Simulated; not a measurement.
# As4Cu8Ba, a composed functional: a self-consistent calculation at fixed positions

Program: an electronic-structure code (development build), plane waves with its own PAW datasets. The cell is a known structure type with other elements put in, then strained and with its atoms displaced. It was generated, and needn't be a real material.

## Input

Lengths are in Å, energies in eV and positions fractional. Keys for the starting density, mixing and convergence are left out.

```yaml
crystal:
  lattice:
    - [0.012425, -0.05219, 3.856792]
    - [5.161788, -5.295923, 2.013304]
    - [5.032417, 5.178977, -1.98065]
  atoms:
    - { symbol: As, position: [0.439187, 0.793232, 0.642228] }
    - { symbol: As, position: [0.268776, 0.333804, 0.820749] }
    - { symbol: As, position: [0.560143, 0.196005, 0.320351] }
    - { symbol: As, position: [0.785785, 0.65813, 0.203921] }
    - { symbol: Cu, position: [0.686342, 0.574842, 0.901959] }
    - { symbol: Cu, position: [0.244522, 0.076301, 0.55469] }
    - { symbol: Cu, position: [0.335696, 0.421669, 0.126359] }
    - { symbol: Cu, position: [0.754788, 0.889609, 0.451154] }
    - { symbol: Cu, position: [0.372708, 0.6322, 0.376839] }
    - { symbol: Cu, position: [0.983168, 0.612608, 0.650343] }
    - { symbol: Cu, position: [0.624345, 0.356919, 0.614306] }
    - { symbol: Cu, position: [0.010792, 0.365427, 0.353816] }
    - { symbol: Ba, position: [0.007312, 0.983982, 0.993765] }
kpoints:
  mp_grid: { grid: [5, 3, 3], shift: [0.0, 0.5, 0.0] }
magnetization:
  spin_polarized: false
scf:
  occupations: { method: methfessel_paxton, width: 0.0277 }
  lower_state_search: "off"
hamiltonian:
  pseudopotentials: { kind: paw }
  xc: { exchange: r2scan, correlation: pbe }
basis:
  ecutwfc: 500
```

## Result

- Free energy: -78467.3835 eV per cell, -6035.9526 eV per atom (its zero depends on the PAW datasets)
- Energy extrapolated to zero smearing: -78467.3835 eV per cell
- Valence electrons: 222
- k-points at the start of the run: 23
- Spin: not polarised

Electrons near each atom are the smooth valence density's integral over a sphere (radii in Å: As 1.40, Cu 1.40, Ba 1.40). The spheres may overlap, only waves up to 11 Å⁻¹ are summed, and the values aren't ionic charges.

| Atom | Electrons |
|---|---|
| As 1 | 14.82 |
| As 2 | 14.36 |
| As 3 | 14.60 |
| As 4 | 14.57 |
| Cu 5 | 18.76 |
| Cu 6 | 18.77 |
| Cu 7 | 19.03 |
| Cu 8 | 18.84 |
| Cu 9 | 19.14 |
| Cu 10 | 18.99 |
| Cu 11 | 18.78 |
| Cu 12 | 18.99 |
| Ba 13 | 7.36 |

Long-wave Fourier components of the smooth valence density, as its integral over the cell times exp(-iG·r), in electrons:

| h k l | d, Å | Re | Im |
|---|---|---|---|
| 0 1 0 | 7.369 | -49.4 | 1.00 |
| 0 0 1 | 7.205 | -51.5 | -4.44 |
| 0 1 -1 | 5.209 | -15.4 | -6.28 |
| 0 1 1 | 5.096 | -27.6 | -1.07 |
| 0 2 0 | 3.684 | 1.23 | 1.89 |
| 1 1 -1 | 3.648 | -17.0 | 4.52 |
| 1 1 0 | 3.613 | -23.0 | 0.62 |
| 0 0 2 | 3.602 | 1.66 | -0.82 |
| 1 0 -1 | 3.599 | -0.67 | -0.10 |
| 1 0 0 | 3.585 | -19.1 | 0.94 |
| 0 2 -1 | 3.310 | 14.7 | -6.26 |
| 0 1 -2 | 3.265 | 25.9 | 7.94 |
| 0 2 1 | 3.252 | 15.5 | 0.23 |
| 0 1 2 | 3.209 | 32.5 | 4.75 |

This state isn't known to be the ground state.
